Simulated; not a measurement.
# Cu10Dy2, PBE +U: a self-consistent calculation at fixed positions

Program: an electronic-structure code (development build), plane waves with its own PAW datasets. The cell matches entry 1524135 of the Crystallography Open Database, at 0.988 times its volume per atom.

## Input

Lengths are in Å, energies in eV and positions fractional. Keys for the starting density, mixing and convergence are left out.

```yaml
crystal:
  lattice:
    - [0.0, 6.99946504, 6.99946504]
    - [3.49973252, 0.0, 3.49973252]
    - [3.49973252, 3.49973252, 0.0]
  atoms:
    - { symbol: Cu, position: [0.3125, 0.625, 0.625] }
    - { symbol: Cu, position: [0.8125, 0.625, 0.625] }
    - { symbol: Cu, position: [0.0625, 0.625, 0.625] }
    - { symbol: Cu, position: [0.5625, 0.625, 0.625] }
    - { symbol: Cu, position: [0.3125, 0.625, 0.125] }
    - { symbol: Cu, position: [0.8125, 0.625, 0.125] }
    - { symbol: Cu, position: [0.3125, 0.125, 0.625] }
    - { symbol: Cu, position: [0.8125, 0.125, 0.625] }
    - { symbol: Dy, position: [0.0, 0.0, 0.0] }
    - { symbol: Dy, position: [0.5, 0.0, 0.0] }
    - { symbol: Cu, position: [0.125, 0.25, 0.25] }
    - { symbol: Cu, position: [0.625, 0.25, 0.25] }
kpoints:
  mp_grid: { grid: [3, 5, 5], shift: [0.0, 0.0, 0.0] }
magnetization:
  spin_polarized: true
scf:
  occupations: { method: cold, width: 0.0318 }
hamiltonian:
  pseudopotentials: { kind: paw }
  xc: pbe
  hubbard:
    projectors: all-electron-ortho-atomic
    sites:
      - { species: Cu, l: d, u_eff: 3.18 }
      - { species: Dy, l: f, u_eff: 3.34 }
basis:
  ecutwfc: 420
```

## Result

- Free energy: -87459.7155 eV per cell, -7288.3096 eV per atom (its zero depends on the PAW datasets)
- Energy extrapolated to zero smearing: -87459.7155 eV per cell
- Valence electrons: 230
- k-points at the start of the run: 38 (the crystal's symmetry wasn't imposed)
- Spin: collinear

Electrons near each atom are the smooth valence density's integral over a sphere (radii in Å: Cu 1.40, Dy 1.40). The spheres may overlap, only waves up to 11 Å⁻¹ are summed, and the values aren't ionic charges. The spin moments are the program's own, from other spheres that don't overlap.

| Atom | Electrons | Spin moment, μB |
|---|---|---|
| Cu 1 | 18.82 | 0.04 |
| Cu 2 | 18.82 | 0.04 |
| Cu 3 | 18.82 | 0.03 |
| Cu 4 | 18.82 | 0.03 |
| Cu 5 | 18.82 | 0.04 |
| Cu 6 | 18.82 | 0.04 |
| Cu 7 | 18.82 | 0.04 |
| Cu 8 | 18.82 | 0.04 |
| Dy 9 | 17.63 | 5.06 |
| Dy 10 | 17.63 | 5.06 |
| Cu 11 | 18.22 | 0.02 |
| Cu 12 | 18.22 | 0.02 |

Long-wave Fourier components of the smooth valence density, as its integral over the cell times exp(-iG·r), in electrons:

| h k l | d, Å | Re | Im |
|---|---|---|---|
| 0 0 1 | 4.041 | -16.1 | 13.5 |
| 0 1 0 | 4.041 | -16.1 | 13.5 |
| 2 0 0 | 4.041 | -16.1 | 13.5 |
| 2 1 1 | 4.041 | -16.1 | -13.5 |
| 0 1 1 | 3.500 | -3.49 | 0.00 |
| 2 0 1 | 3.500 | -3.50 | 0.00 |
| 2 1 0 | 3.500 | -3.50 | 0.00 |
| 2 2 1 | 2.475 | 47.7 | 0.00 |
| 4 1 1 | 2.475 | 47.7 | 0.00 |
| 0 1 -1 | 2.475 | 47.7 | 0.00 |
| 2 0 -1 | 2.475 | 47.6 | 0.00 |
| 2 1 2 | 2.475 | 47.7 | 0.00 |
| 2 -1 0 | 2.475 | 47.7 | 0.00 |
| 0 1 2 | 2.110 | 51.6 | 57.1 |

This state isn't known to be the ground state. An open f shell has many self-consistent states, and a run often ends in a higher one.
